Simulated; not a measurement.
# RbSe, PBE: a self-consistent calculation at fixed positions

Program: an electronic-structure code (development build), plane waves with its own PAW datasets. The cell is a known structure type with other elements put in, at an estimated volume. It was generated, and needn't be a real material.

## Input

Lengths are in Å, energies in eV and positions fractional. Keys for the starting density, mixing and convergence are left out.

```yaml
crystal:
  lattice:
    - [0.0, 3.198109, 3.198109]
    - [3.198109, 0.0, 3.198109]
    - [3.198109, 3.198109, 0.0]
  atoms:
    - { symbol: Rb, position: [0.0, 0.0, 0.0] }
    - { symbol: Se, position: [0.25, 0.25, 0.25] }
kpoints:
  mp_grid: { grid: [5, 5, 5], shift: [0.0, 0.0, 0.0] }
magnetization:
  spin_polarized: false
scf:
  occupations: { method: fermi_dirac, width: 0.1486 }
  lower_state_search: "off"
hamiltonian:
  pseudopotentials: { kind: paw }
  xc: pbe
basis:
  ecutwfc: 420
```

## Result

- Free energy: -8735.4323 eV per cell, -4367.7161 eV per atom (its zero depends on the PAW datasets)
- Energy extrapolated to zero smearing: -8735.3117 eV per cell
- Valence electrons: 25
- k-points at the start of the run: 10
- Spin: not polarised

Electrons near each atom are the smooth valence density's integral over a sphere (radii in Å: Rb 1.40, Se 1.40). The spheres may overlap, only waves up to 11 Å⁻¹ are summed, and the values aren't ionic charges.

| Atom | Electrons |
|---|---|
| Rb 1 | 7.67 |
| Se 2 | 15.01 |

Long-wave Fourier components of the smooth valence density, as the integral over the cell of the density times exp(-iG·r), in electrons:

| h k l | d, Å | Re | Im |
|---|---|---|---|
| 0 0 1 | 3.693 | 5.21 | -12.3 |
| 0 1 0 | 3.693 | 5.21 | -12.3 |
| 1 0 0 | 3.693 | 5.21 | -12.3 |
| 1 1 1 | 3.693 | 5.21 | 12.3 |
| 0 1 1 | 3.198 | -6.81 | 0.00 |
| 1 0 1 | 3.198 | -6.81 | 0.00 |
| 1 1 0 | 3.198 | -6.81 | 0.00 |
| 0 1 -1 | 2.261 | 11.3 | 0.00 |
| 1 0 -1 | 2.261 | 11.3 | 0.00 |
| 1 1 2 | 2.261 | 11.3 | 0.00 |
| 1 2 1 | 2.261 | 11.3 | 0.00 |
| 1 -1 0 | 2.261 | 11.3 | 0.00 |
| 2 1 1 | 2.261 | 11.3 | 0.00 |
| 0 1 2 | 1.929 | 1.64 | 7.48 |

This state isn't known to be the ground state.
